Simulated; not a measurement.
# Zn2C2O6, RPBE: a self-consistent calculation at fixed positions

Program: an electronic-structure code (development build), plane waves with its own PAW datasets. The cell is strained, with displaced atoms. It was generated, and needn't be a real material.

## Input

Lengths are in Å, energies in eV and positions fractional. Keys for the starting density, mixing and convergence are left out.

```yaml
crystal:
  lattice:
    - [4.711967, 0.001134, 4.4e-05]
    - [-2.355001, 4.079983, -0.000152]
    - [-2.355608, 1.359455, 5.070342]
  atoms:
    - { symbol: Zn, position: [0.008156, 0.996176, 0.997951] }
    - { symbol: Zn, position: [0.509784, 0.505415, 0.495665] }
    - { symbol: C, position: [0.257287, 0.757625, 0.744451] }
    - { symbol: C, position: [0.773954, 0.256955, 0.264288] }
    - { symbol: O, position: [0.52202, 0.754614, 0.752559] }
    - { symbol: O, position: [0.236621, 0.01136, 0.753226] }
    - { symbol: O, position: [0.976064, 0.472403, 0.752168] }
    - { symbol: O, position: [0.470105, 0.254106, 0.257189] }
    - { symbol: O, position: [0.746883, 0.972113, 0.241761] }
    - { symbol: O, position: [0.036727, 0.530586, 0.251024] }
kpoints:
  mp_grid: { grid: [5, 5, 4], shift: [0.5, 0.5, 0.5] }
magnetization:
  spin_polarized: false
scf:
  occupations: { method: fermi_dirac }
  lower_state_search: "off"
hamiltonian:
  pseudopotentials: { kind: paw }
  xc: rpbe
basis:
  ecutwfc: 420
```

## Result

- Free energy: -10567.1306 eV per cell, -1056.7131 eV per atom (its zero depends on the PAW datasets)
- Energy extrapolated to zero smearing: -10567.1306 eV per cell
- Valence electrons: 68
- k-points at the start of the run: 50
- Spin: not polarised

Electrons near each atom are the smooth valence density's integral over a sphere (radii in Å: Zn 1.40, C 1.06, O 0.95). The spheres may overlap, only waves up to 11 Å⁻¹ are summed, and the values aren't ionic charges.

| Atom | Electrons |
|---|---|
| Zn 1 | 11.37 |
| Zn 2 | 11.35 |
| C 3 | 6.06 |
| C 4 | 5.43 |
| O 5 | 6.05 |
| O 6 | 6.02 |
| O 7 | 5.93 |
| O 8 | 5.83 |
| O 9 | 5.90 |
| O 10 | 6.01 |

Long-wave Fourier components of the smooth valence density, as the integral over the cell of the density times exp(-iG·r), in electrons:

| h k l | d, Å | Re | Im |
|---|---|---|---|
| 0 0 1 | 5.070 | -0.10 | -0.08 |
| 1 0 0 | 3.942 | 0.53 | -0.57 |
| 0 1 0 | 3.941 | 0.11 | 1.14 |
| 1 -1 -1 | 3.941 | -0.10 | 0.73 |
| 1 0 -1 | 3.596 | 7.27 | -1.43 |
| 0 1 1 | 3.596 | 6.99 | 1.23 |
| 1 -1 0 | 3.595 | 6.74 | -0.33 |
| 1 0 1 | 2.782 | 25.3 | -0.38 |
| 0 1 -1 | 2.782 | 25.9 | -0.48 |
| 1 -1 -2 | 2.782 | 24.6 | -1.68 |
| 0 0 2 | 2.535 | -11.7 | 1.20 |
| 1 0 -2 | 2.439 | -0.58 | 1.10 |
| 0 1 2 | 2.439 | 0.60 | -0.72 |
| 1 -1 1 | 2.439 | 0.39 | -0.55 |

This state isn't known to be the ground state.
